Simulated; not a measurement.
# Te4Mo5, LDA +U: a self-consistent calculation at fixed positions

Program: an electronic-structure code (development build), plane waves with its own PAW datasets. The cell is a known structure type with other elements put in, at an estimated volume. It was generated, and needn't be a real material.

## Input

Lengths are in Å, energies in eV and positions fractional. Keys for the starting density, mixing and convergence are left out.

```yaml
crystal:
  lattice:
    - [0.0, 0.0, 3.813836]
    - [5.138366, -5.138366, 1.906918]
    - [5.138366, 5.138366, -1.906918]
  atoms:
    - { symbol: Te, position: [0.2797, 0.7792, 0.3386] }
    - { symbol: Te, position: [0.0589, 0.6614, 0.7792] }
    - { symbol: Te, position: [0.7203, 0.2208, 0.6614] }
    - { symbol: Te, position: [0.9411, 0.3386, 0.2208] }
    - { symbol: Mo, position: [0.0, 0.0, 0.0] }
    - { symbol: Mo, position: [0.3752, 0.9392, 0.6896] }
    - { symbol: Mo, position: [0.3144, 0.3104, 0.9392] }
    - { symbol: Mo, position: [0.6248, 0.0608, 0.3104] }
    - { symbol: Mo, position: [0.6856, 0.6896, 0.0608] }
kpoints:
  mp_grid: { grid: [5, 3, 3], shift: [0.0, 0.5, 0.5] }
magnetization:
  spin_polarized: false
scf:
  occupations: { method: fermi_dirac, width: 0.0217 }
  lower_state_search: "off"
hamiltonian:
  pseudopotentials: { kind: paw }
  xc: lda
  hubbard:
    projectors: all-electron-ortho-atomic
    sites: [{ species: Mo, l: d, u_eff: 1.28 }]
basis:
  ecutwfc: 420
```

## Result

- Free energy: -51512.8231 eV per cell, -5723.6470 eV per atom (its zero depends on the PAW datasets)
- Energy extrapolated to zero smearing: -51512.8151 eV per cell
- Valence electrons: 134
- k-points at the start of the run: 23
- Spin: not polarised

Electrons near each atom are the smooth valence density's integral over a sphere (radii in Å: Te 1.40, Mo 1.40). The spheres may overlap, only waves up to 11 Å⁻¹ are summed, and the values aren't ionic charges.

| Atom | Electrons |
|---|---|
| Te 1 | 14.25 |
| Te 2 | 14.25 |
| Te 3 | 14.25 |
| Te 4 | 14.25 |
| Mo 5 | 12.49 |
| Mo 6 | 12.56 |
| Mo 7 | 12.56 |
| Mo 8 | 12.56 |
| Mo 9 | 12.56 |

Eigenvalues of the Hubbard occupation matrices (for one spin):

- Mo 5 4d: 0.36 0.40 0.61 0.63 0.63
- Mo 6 4d: 0.46 0.49 0.56 0.63 0.64
- Mo 7 4d: 0.46 0.49 0.56 0.63 0.64
- Mo 8 4d: 0.46 0.49 0.56 0.63 0.64
- Mo 9 4d: 0.46 0.49 0.56 0.63 0.64

Long-wave Fourier components of the smooth valence density, as its integral over the cell times exp(-iG·r), in electrons:

| h k l | d, Å | Re | Im |
|---|---|---|---|
| 0 0 1 | 7.267 | 16.5 | 0.00 |
| 0 1 0 | 7.267 | 16.5 | 0.00 |
| 0 1 1 | 5.138 | -9.18 | 0.00 |
| 0 1 -1 | 5.138 | -9.18 | 0.00 |
| 0 0 2 | 3.633 | -20.7 | 0.00 |
| 0 2 0 | 3.633 | -20.7 | 0.00 |
| 1 0 0 | 3.576 | 4.97 | 0.00 |
| 1 0 -1 | 3.576 | 4.98 | 0.00 |
| 1 1 0 | 3.576 | 4.98 | 0.00 |
| 1 1 -1 | 3.576 | 4.98 | 0.00 |
| 0 1 2 | 3.250 | -7.87 | 0.00 |
| 0 1 -2 | 3.250 | 9.72 | 0.00 |
| 0 2 1 | 3.250 | 9.72 | 0.00 |
| 0 2 -1 | 3.250 | -7.87 | 0.00 |

This state isn't known to be the ground state.
